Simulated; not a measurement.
# Hg12Y2, a composed functional: a self-consistent calculation at fixed positions

Program: an electronic-structure code (development build), plane waves with its own PAW datasets. The cell is a known structure type with other elements put in, at an estimated volume. It was generated, and needn't be a real material.

## Input

Lengths are in Å, energies in eV and positions fractional. Keys for the starting density, mixing and convergence are left out.

```yaml
crystal:
  lattice:
    - [6.640865, 0.0, 0.0]
    - [0.0, 6.640865, 0.0]
    - [0.0, 0.0, 8.429778]
  atoms:
    - { symbol: Hg, position: [0.0, 0.0, 0.161] }
    - { symbol: Hg, position: [0.0, 0.0, 0.839] }
    - { symbol: Hg, position: [0.5, 0.5, 0.839] }
    - { symbol: Hg, position: [0.5, 0.5, 0.161] }
    - { symbol: Hg, position: [0.6859, 0.1859, 0.348] }
    - { symbol: Hg, position: [0.8141, 0.6859, 0.348] }
    - { symbol: Hg, position: [0.3141, 0.8141, 0.348] }
    - { symbol: Hg, position: [0.1859, 0.3141, 0.348] }
    - { symbol: Hg, position: [0.6859, 0.8141, 0.652] }
    - { symbol: Hg, position: [0.8141, 0.3141, 0.652] }
    - { symbol: Hg, position: [0.3141, 0.1859, 0.652] }
    - { symbol: Hg, position: [0.1859, 0.6859, 0.652] }
    - { symbol: "Y", position: [0.0, 0.5, 0.0] }
    - { symbol: "Y", position: [0.5, 0.0, 0.0] }
kpoints:
  mp_grid: { grid: [3, 3, 2], shift: [0.0, 0.0, 0.0] }
magnetization:
  spin_polarized: false
scf:
  occupations: { method: methfessel_paxton, width: 0.0118 }
  lower_state_search: "off"
hamiltonian:
  pseudopotentials: { kind: paw }
  xc: { exchange: r2scan, correlation: pbesol }
basis:
  ecutwfc: 500
```

## Result

- Free energy: -173837.7322 eV per cell, -12416.9809 eV per atom (its zero depends on the PAW datasets)
- Energy extrapolated to zero smearing: -173837.7321 eV per cell
- Valence electrons: 262
- k-points at the start of the run: 6
- Spin: not polarised

Electrons near each atom are the smooth valence density's integral over a sphere (radii in Å: Hg 1.40, Y 1.40). The spheres may overlap, only waves up to 11 Å⁻¹ are summed, and the values aren't ionic charges.

| Atom | Electrons |
|---|---|
| Hg 1 | 18.68 |
| Hg 2 | 18.68 |
| Hg 3 | 18.68 |
| Hg 4 | 18.68 |
| Hg 5 | 18.58 |
| Hg 6 | 18.58 |
| Hg 7 | 18.58 |
| Hg 8 | 18.58 |
| Hg 9 | 18.58 |
| Hg 10 | 18.58 |
| Hg 11 | 18.58 |
| Hg 12 | 18.58 |
| Y 13 | 8.60 |
| Y 14 | 8.60 |

Long-wave Fourier components of the smooth valence density, as its integral over the cell times exp(-iG·r), in electrons:

| h k l | d, Å | Re | Im |
|---|---|---|---|
| 0 0 1 | 8.430 | -27.5 | 0.00 |
| 1 1 0 | 4.696 | 30.1 | 0.00 |
| 1 -1 0 | 4.696 | 30.1 | 0.00 |
| 0 0 2 | 4.215 | -54.7 | 0.00 |
| 1 1 1 | 4.102 | 29.8 | 0.00 |
| 1 1 -1 | 4.102 | 29.8 | 0.00 |
| 1 -1 1 | 4.102 | 29.8 | 0.00 |
| 1 -1 -1 | 4.102 | 29.8 | 0.00 |
| 0 2 0 | 3.320 | -9.49 | 0.00 |
| 2 0 0 | 3.320 | -9.49 | 0.00 |
| 1 1 2 | 3.137 | -27.9 | 0.00 |
| 1 1 -2 | 3.137 | -27.9 | 0.00 |
| 1 -1 2 | 3.137 | -27.9 | 0.00 |
| 1 -1 -2 | 3.137 | -27.9 | 0.00 |

This state isn't known to be the ground state.
